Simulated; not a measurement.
# Ga2Mn6C2, PBE: a self-consistent calculation at fixed positions

Program: an electronic-structure code (development build), plane waves with its own PAW datasets. The cell is strained, with displaced atoms. It was generated, and needn't be a real material.

## Input

Lengths are in Å, energies in eV and positions fractional. Keys for the starting density, mixing and convergence are left out.

```yaml
crystal:
  lattice:
    - [3.871193, -0.111971, -3.899539]
    - [-0.060778, 3.770282, 0.051194]
    - [3.88157, -0.009584, 3.909916]
  atoms:
    - { symbol: Ga, position: [0.000213, 0.008812, 0.005574] }
    - { symbol: Ga, position: [0.514629, 0.979779, 0.495311] }
    - { symbol: Mn, position: [0.260871, 0.474105, 0.748929] }
    - { symbol: Mn, position: [0.769882, 0.515972, 0.225149] }
    - { symbol: Mn, position: [0.994061, 0.997417, 0.487454] }
    - { symbol: Mn, position: [0.483863, 0.999273, 0.017891] }
    - { symbol: Mn, position: [0.265695, 0.493156, 0.246819] }
    - { symbol: Mn, position: [0.748503, 0.517683, 0.739872] }
    - { symbol: C, position: [0.999501, 0.463585, 0.495488] }
    - { symbol: C, position: [0.503927, 0.495241, 0.011872] }
kpoints:
  mp_grid: { grid: [4, 5, 3], shift: [0.5, 0.0, 0.5] }
magnetization:
  spin_polarized: false
scf:
  occupations: { method: fermi_dirac }
  lower_state_search: "off"
hamiltonian:
  pseudopotentials: { kind: paw }
  xc: pbe
basis:
  ecutwfc: 420
```

## Result

- Free energy: -31460.6241 eV per cell, -3146.0624 eV per atom (its zero depends on the PAW datasets)
- Energy extrapolated to zero smearing: -31460.3412 eV per cell
- Valence electrons: 124
- k-points at the start of the run: 30
- Spin: not polarised

Electrons near each atom are the smooth valence density's integral over a sphere (radii in Å: Ga 1.40, Mn 1.40, C 1.06). The spheres may overlap, only waves up to 11 Å⁻¹ are summed, and the values aren't ionic charges.

| Atom | Electrons |
|---|---|
| Ga 1 | 12.26 |
| Ga 2 | 12.22 |
| Mn 3 | 14.99 |
| Mn 4 | 15.26 |
| Mn 5 | 15.32 |
| Mn 6 | 15.29 |
| Mn 7 | 15.23 |
| Mn 8 | 15.01 |
| C 9 | 4.31 |
| C 10 | 4.41 |

Long-wave Fourier components of the smooth valence density, as its integral over the cell times exp(-iG·r), in electrons:

| h k l | d, Å | Re | Im |
|---|---|---|---|
| 0 0 1 | 5.509 | 1.36 | -3.51 |
| 1 0 0 | 5.491 | -0.58 | 0.27 |
| 1 0 -1 | 3.904 | -8.52 | -0.88 |
| 1 0 1 | 3.875 | -8.97 | -2.37 |
| 0 1 0 | 3.768 | -8.64 | 0.31 |
| 1 -1 0 | 3.169 | 5.37 | 1.83 |
| 0 1 -1 | 3.115 | -2.34 | 1.12 |
| 0 1 1 | 3.105 | 0.00 | -3.58 |
| 1 1 0 | 3.049 | -3.74 | -1.70 |
| 0 0 2 | 2.755 | 2.01 | -5.82 |
| 1 -1 -1 | 2.748 | 1.43 | -6.44 |
| 2 0 0 | 2.745 | 2.08 | 6.61 |
| 1 -1 1 | 2.745 | 1.79 | -1.52 |
| 1 1 -1 | 2.675 | 1.42 | -1.79 |

This state isn't known to be the ground state.
